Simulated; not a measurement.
# PdHgCl6Cs2, r2SCAN: a self-consistent calculation at fixed positions

Program: an electronic-structure code (development build), plane waves with its own PAW datasets. The cell is strained, with displaced atoms. It was generated, and needn't be a real material.

## Input

Lengths are in Å, energies in eV and positions fractional. Keys for the starting density, mixing and convergence are left out.

```yaml
crystal:
  lattice:
    - [-0.061708, 7.228614, -0.032197]
    - [7.222107, -0.061708, 0.077395]
    - [3.52358, 3.607007, -5.315904]
  atoms:
    - { symbol: Pd, position: [0.018209, 0.007201, 0.974283] }
    - { symbol: Hg, position: [0.514309, 0.487696, 0.993069] }
    - { symbol: Cl, position: [0.274458, 0.269245, 0.455079] }
    - { symbol: Cl, position: [0.715368, 0.706929, 0.560295] }
    - { symbol: Cs, position: [0.740872, 0.268355, 0.480498] }
    - { symbol: Cs, position: [0.257631, 0.73929, 0.500239] }
    - { symbol: Cl, position: [0.21284, 0.208974, 0.018859] }
    - { symbol: Cl, position: [0.217661, 0.782977, 0.983718] }
    - { symbol: Cl, position: [0.754023, 0.790492, 0.997031] }
    - { symbol: Cl, position: [0.769631, 0.184264, 0.056468] }
kpoints:
  mp_grid: { grid: [3, 3, 4], shift: [0.5, 0.0, 0.0] }
magnetization:
  spin_polarized: false
scf:
  occupations: { method: gaussian, width: 0.0219 }
  lower_state_search: "off"
hamiltonian:
  pseudopotentials: { kind: paw }
  xc: r2scan
basis:
  ecutwfc: 500
```

## Result

- Free energy: -38700.1381 eV per cell, -3870.0138 eV per atom (its zero depends on the PAW datasets)
- Energy extrapolated to zero smearing: -38700.1381 eV per cell
- Valence electrons: 98
- k-points at the start of the run: 19
- Spin: not polarised

Electrons near each atom are the smooth valence density's integral over a sphere (radii in Å: Pd 1.40, Hg 1.40, Cl 1.28, Cs 1.40). The spheres may overlap, only waves up to 11 Å⁻¹ are summed, and the values aren't ionic charges.

| Atom | Electrons |
|---|---|
| Pd 1 | 17.61 |
| Hg 2 | 18.54 |
| Cl 3 | 6.21 |
| Cl 4 | 6.26 |
| Cs 5 | 6.68 |
| Cs 6 | 6.68 |
| Cl 7 | 6.31 |
| Cl 8 | 6.34 |
| Cl 9 | 6.27 |
| Cl 10 | 6.33 |

Long-wave Fourier components of the smooth valence density, as its integral over the cell times exp(-iG·r), in electrons:

| h k l | d, Å | Re | Im |
|---|---|---|---|
| 0 1 0 | 6.040 | 1.65 | -1.81 |
| 1 0 1 | 6.009 | 3.51 | 1.31 |
| 1 0 0 | 5.961 | -0.99 | -0.08 |
| 0 1 1 | 5.923 | 0.46 | -0.39 |
| 0 0 1 | 5.337 | 31.5 | 1.03 |
| 1 -1 0 | 5.152 | 32.1 | -2.88 |
| 1 1 1 | 5.065 | 31.5 | 0.30 |
| 1 -1 1 | 3.747 | 29.5 | 2.74 |
| 1 1 0 | 3.691 | 28.1 | -2.96 |
| 1 -1 -1 | 3.668 | 26.8 | -5.55 |
| 1 1 2 | 3.658 | 26.7 | 2.99 |
| 2 0 1 | 3.614 | 27.9 | -3.14 |
| 0 2 1 | 3.610 | 27.7 | 4.43 |
| 0 1 -1 | 3.219 | 9.95 | -1.50 |

This state isn't known to be the ground state.
